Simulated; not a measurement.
# Mg4O4, PBE: a self-consistent calculation at fixed positions

Program: an electronic-structure code (development build), plane waves with its own PAW datasets. The cell is strained, with displaced atoms. It was generated, and needn't be a real material.

## Input

Lengths are in Å, energies in eV and positions fractional. Keys for the starting density, mixing and convergence are left out.

```yaml
crystal:
  lattice:
    - [-2.094999, 4.209718, 2.208612]
    - [2.054253, -1.987816, 4.142392]
    - [1.992991, 2.028395, 0.050921]
  atoms:
    - { symbol: Mg, position: [0.978871, 0.966025, 0.978796] }
    - { symbol: Mg, position: [0.970242, 0.480608, 0.546833] }
    - { symbol: Mg, position: [0.515593, 0.787444, 0.766351] }
    - { symbol: Mg, position: [0.517034, 0.242854, 0.233565] }
    - { symbol: O, position: [0.248402, 0.356639, 0.878081] }
    - { symbol: O, position: [0.223195, 0.850697, 0.271449] }
    - { symbol: O, position: [0.745526, 0.101264, 0.645528] }
    - { symbol: O, position: [0.732917, 0.636997, 0.15841] }
kpoints:
  mp_grid: { grid: [4, 4, 7], shift: [0.0, 0.5, 0.0] }
magnetization:
  spin_polarized: false
scf:
  occupations: { method: fermi_dirac }
  lower_state_search: "off"
hamiltonian:
  pseudopotentials: { kind: paw }
  xc: pbe
basis:
  ecutwfc: 420
```

## Result

- Free energy: -9974.0779 eV per cell, -1246.7597 eV per atom (its zero depends on the PAW datasets)
- Energy extrapolated to zero smearing: -9974.0779 eV per cell
- Valence electrons: 64
- k-points at the start of the run: 56
- Spin: not polarised

Electrons near each atom are the smooth valence density's integral over a sphere (radii in Å: Mg 1.40, O 0.95). The spheres may overlap, only waves up to 11 Å⁻¹ are summed, and the values aren't ionic charges.

| Atom | Electrons |
|---|---|
| Mg 1 | 10.49 |
| Mg 2 | 9.83 |
| Mg 3 | 10.69 |
| Mg 4 | 9.93 |
| O 5 | 5.76 |
| O 6 | 5.86 |
| O 7 | 5.93 |
| O 8 | 5.88 |

Long-wave Fourier components of the smooth valence density, as its integral over the cell times exp(-iG·r), in electrons:

| h k l | d, Å | Re | Im |
|---|---|---|---|
| 0 1 0 | 4.977 | 2.90 | 1.61 |
| 1 0 0 | 4.897 | 0.12 | 4.30 |
| 1 -1 0 | 3.780 | -0.70 | -0.44 |
| 1 1 0 | 3.259 | -2.09 | 1.91 |
| 1 0 1 | 2.754 | -2.89 | -0.60 |
| 0 0 1 | 2.705 | 3.90 | 1.40 |
| 0 2 0 | 2.489 | -1.59 | 6.57 |
| 2 0 0 | 2.448 | 9.56 | -1.03 |
| 0 1 1 | 2.442 | 4.24 | 3.42 |
| 1 -1 1 | 2.429 | -3.21 | -1.85 |
| 1 1 1 | 2.391 | 10.7 | -2.51 |
| 1 -2 0 | 2.364 | 9.88 | 0.25 |
| 2 -1 0 | 2.338 | 0.24 | -1.33 |
| 0 1 -1 | 2.316 | 10.5 | 1.62 |

This state isn't known to be the ground state.
